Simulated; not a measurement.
# B3NaBa4N6, PBE: a self-consistent calculation at fixed positions

Program: an electronic-structure code (development build), plane waves with its own PAW datasets. The cell is disordered. It was generated, and needn't be a real material. It carries a charge of -2 e.

## Input

Lengths are in Å, energies in eV and positions fractional. Keys for the starting density, mixing and convergence are left out.

```yaml
crystal:
  lattice:
    - [6.53773, -1.479224, 0.828941]
    - [0.20685, 6.175989, -0.646407]
    - [0.587876, -0.512526, 6.901603]
  atoms:
    - { symbol: B, position: [0.357759, 0.866064, 0.169782] }
    - { symbol: B, position: [0.79995, 0.018032, 0.534712] }
    - { symbol: B, position: [0.434023, 0.937122, 0.856723] }
    - { symbol: Na, position: [0.025939, 0.148889, 0.115756] }
    - { symbol: Ba, position: [0.512584, 0.415286, 0.05615] }
    - { symbol: Ba, position: [0.792973, 0.556089, 0.46558] }
    - { symbol: Ba, position: [0.206996, 0.004311, 0.577759] }
    - { symbol: Ba, position: [0.061807, 0.62421, 0.946975] }
    - { symbol: "N", position: [0.928975, 0.290665, 0.667788] }
    - { symbol: "N", position: [0.208946, 0.444657, 0.558471] }
    - { symbol: "N", position: [0.561032, 0.166773, 0.330336] }
    - { symbol: "N", position: [0.581301, 0.171835, 0.685526] }
    - { symbol: "N", position: [0.417769, 0.506187, 0.716219] }
    - { symbol: "N", position: [0.210468, 0.582937, 0.340819] }
kpoints:
  mp_grid: { grid: [3, 3, 3], shift: [0.0, 0.0, 0.0] }
magnetization:
  spin_polarized: false
scf:
  occupations: { method: methfessel_paxton, width: 0.0501 }
  lower_state_search: "off"
hamiltonian:
  pseudopotentials: { kind: paw }
  xc: pbe
total_charge: -2
basis:
  ecutwfc: 420
```

## Result

- Free energy: -28025.8057 eV per cell, -2001.8433 eV per atom (its zero depends on the PAW datasets)
- Energy extrapolated to zero smearing: -28025.8051 eV per cell
- Valence electrons: 90
- k-points at the start of the run: 14
- Spin: not polarised

Electrons near each atom are the smooth valence density's integral over a sphere (radii in Å: B 1.15, Na 1.40, Ba 1.40, N 1.02). The spheres may overlap, only waves up to 11 Å⁻¹ are summed, and the values aren't ionic charges.

| Atom | Electrons |
|---|---|
| B 1 | 2.26 |
| B 2 | 2.40 |
| B 3 | 2.30 |
| Na 4 | 8.31 |
| Ba 5 | 7.50 |
| Ba 6 | 7.51 |
| Ba 7 | 7.55 |
| Ba 8 | 7.56 |
| N 9 | 4.56 |
| N 10 | 4.47 |
| N 11 | 4.44 |
| N 12 | 4.53 |
| N 13 | 4.47 |
| N 14 | 4.55 |

Long-wave Fourier components of the smooth valence density, as the integral over the cell of the density times exp(-iG·r), in electrons:

| h k l | d, Å | Re | Im |
|---|---|---|---|
| 0 0 1 | 6.712 | -7.79 | 3.22 |
| 1 0 0 | 6.497 | 2.39 | -9.67 |
| 0 1 0 | 6.033 | -9.37 | -11.9 |
| 1 0 1 | 5.194 | 1.05 | -4.34 |
| 1 -1 0 | 4.841 | -5.82 | -3.01 |
| 0 1 -1 | 4.826 | -1.22 | 2.96 |
| 1 -1 1 | 4.503 | 3.18 | -0.58 |
| 1 0 -1 | 4.275 | -0.04 | -0.60 |
| 0 1 1 | 4.211 | 1.06 | -0.10 |
| 1 1 0 | 4.094 | 7.02 | 2.99 |
| 1 1 1 | 3.541 | 4.99 | -2.47 |
| 1 -1 -1 | 3.526 | 3.80 | 3.55 |
| 1 1 -1 | 3.451 | 6.16 | -0.38 |
| 0 0 2 | 3.356 | 4.88 | -12.1 |

This state isn't known to be the ground state.
